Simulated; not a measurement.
# B4Ir4Ca2, a composed functional: a self-consistent calculation at fixed positions

Program: an electronic-structure code (development build), plane waves with its own PAW datasets. The cell is strained, with displaced atoms. It was generated, and needn't be a real material.

## Input

Lengths are in Å, energies in eV and positions fractional. Keys for the starting density, mixing and convergence are left out.

```yaml
crystal:
  lattice:
    - [0.010765, 4.670878, 2.879239]
    - [-0.04782, -4.703524, 2.930661]
    - [5.434088, 0.050267, -2.938768]
  atoms:
    - { symbol: B, position: [0.298741, 0.655055, 0.020062] }
    - { symbol: B, position: [0.727477, 0.368309, 0.028658] }
    - { symbol: B, position: [0.368551, 0.593232, 0.456081] }
    - { symbol: B, position: [0.045173, 0.890626, 0.488905] }
    - { symbol: Ir, position: [0.334436, 0.388704, 0.744851] }
    - { symbol: Ir, position: [0.633131, 0.603944, 0.236927] }
    - { symbol: Ir, position: [0.423969, 0.909034, 0.759593] }
    - { symbol: Ir, position: [0.105873, 0.658756, 0.270176] }
    - { symbol: Ca, position: [0.025419, 0.991386, 0.001456] }
    - { symbol: Ca, position: [0.728604, 0.233981, 0.49091] }
kpoints:
  mp_grid: { grid: [4, 4, 4], shift: [0.5, 0.5, 0.0] }
magnetization:
  spin_polarized: false
scf:
  occupations: { method: fermi_dirac }
  lower_state_search: "off"
hamiltonian:
  pseudopotentials: { kind: paw }
  xc: { exchange: { pbe: 0.71, slater: 0.29 }, correlation: vwn5 }
basis:
  ecutwfc: 420
```

## Result

- Free energy: -51952.6261 eV per cell, -5195.2626 eV per atom (its zero depends on the PAW datasets)
- Energy extrapolated to zero smearing: -51952.5926 eV per cell
- Valence electrons: 100
- k-points at the start of the run: 32
- Spin: not polarised

Electrons near each atom are the smooth valence density's integral over a sphere (radii in Å: B 1.15, Ir 1.40, Ca 1.40). The spheres may overlap, only waves up to 11 Å⁻¹ are summed, and the values aren't ionic charges.

| Atom | Electrons |
|---|---|
| B 1 | 3.08 |
| B 2 | 3.69 |
| B 3 | 3.45 |
| B 4 | 3.68 |
| Ir 5 | 16.20 |
| Ir 6 | 16.76 |
| Ir 7 | 16.30 |
| Ir 8 | 17.32 |
| Ca 9 | 8.51 |
| Ca 10 | 8.52 |

Long-wave Fourier components of the smooth valence density, as the integral over the cell of the density times exp(-iG·r), in electrons:

| h k l | d, Å | Re | Im |
|---|---|---|---|
| 0 0 1 | 5.415 | -0.20 | -1.86 |
| 1 -1 0 | 4.687 | -1.50 | -2.51 |
| 0 1 -1 | 4.541 | -15.4 | -14.0 |
| 0 1 0 | 4.482 | -11.3 | 13.5 |
| 1 0 -1 | 4.482 | -15.2 | 15.1 |
| 1 0 0 | 4.468 | -11.0 | -11.8 |
| 1 -1 1 | 3.566 | -0.27 | -1.74 |
| 1 -1 -1 | 3.522 | 20.9 | -0.53 |
| 0 1 -2 | 2.943 | 18.8 | -17.7 |
| 1 0 -2 | 2.915 | 14.3 | 12.9 |
| 1 1 -1 | 2.905 | 0.81 | 3.36 |
| 1 0 1 | 2.904 | 17.4 | -17.9 |
| 0 1 1 | 2.896 | 18.9 | 18.2 |
| 0 0 2 | 2.708 | -20.5 | 1.85 |

This state isn't known to be the ground state.
